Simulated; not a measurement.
# DyP, a composed functional: a self-consistent calculation at fixed positions

Program: an electronic-structure code (development build), plane waves with its own PAW datasets. The cell is a known structure type with other elements put in, at an estimated volume. It was generated, and needn't be a real material.

## Input

Lengths are in Å, energies in eV and positions fractional. Keys for the starting density, mixing and convergence are left out.

```yaml
crystal:
  lattice:
    - [0.0, 2.806042, 2.806042]
    - [2.806042, 0.0, 2.806042]
    - [2.806042, 2.806042, 0.0]
  atoms:
    - { symbol: Dy, position: [0.0, 0.0, 0.0], spin: 3.5 }
    - { symbol: P, position: [0.5, 0.5, 0.5] }
  symmetry: { detect: false, time_reversal: true }
kpoints:
  mp_grid: { grid: [3, 3, 3], shift: [0, 0, 0] }
magnetization:
  spin_polarized: true
scf:
  occupations: { method: fermi_dirac }
hamiltonian:
  pseudopotentials: { kind: paw }
  xc: { exchange: pbe, correlation: pbe, exx: { coeff: 0.187 } }
basis:
  ecutwfc: 420
```

## Result

The hybrid ran on the mesh above. Its free energy and density were then corrected to a 6×6×6 mesh, by adding the change that a PBE run showed between the two meshes.

- Free energy: -11364.1651 eV per cell, -5682.0825 eV per atom (its zero depends on the PAW datasets)
- Valence electrons: 25
- k-points at the start of the run: 14
- Spin: collinear
- Total spin moment of the cell: about 5.0 μB

Electrons near each atom are the smooth valence density's integral over a sphere (radii in Å: Dy 1.40, P 1.39). The spheres may overlap, only waves up to 11 Å⁻¹ are summed, and the values aren't ionic charges. The spin moments are the program's own, from other spheres that don't overlap.

| Atom | Electrons | Spin moment, μB |
|---|---|---|
| Dy 1 | 17.71 | 5.03 |
| P 2 | 4.72 | -0.09 |

Long-wave Fourier components of the smooth valence density, as its integral over the cell times exp(-iG·r), in electrons:

| h k l | d, Å | Re | Im |
|---|---|---|---|
| 0 0 1 | 3.240 | 11.0 | 0.00 |
| 0 1 0 | 3.240 | 11.0 | 0.00 |
| 1 0 0 | 3.240 | 11.0 | 0.00 |
| 1 1 1 | 3.240 | 11.0 | 0.00 |
| 0 1 1 | 2.806 | 13.4 | 0.00 |
| 1 0 1 | 2.806 | 13.4 | 0.00 |
| 1 1 0 | 2.806 | 13.4 | 0.00 |
| 1 2 1 | 1.984 | 8.71 | 0.00 |
| 2 1 1 | 1.984 | 8.69 | 0.00 |
| 0 1 -1 | 1.984 | 8.71 | 0.00 |
| 1 0 -1 | 1.984 | 8.69 | 0.00 |
| 1 1 2 | 1.984 | 8.67 | 0.00 |
| 1 -1 0 | 1.984 | 8.69 | 0.00 |
| 1 1 -1 | 1.692 | 6.83 | 0.00 |

This state isn't known to be the ground state. An open f shell has many self-consistent states, and a run often ends in a higher one.
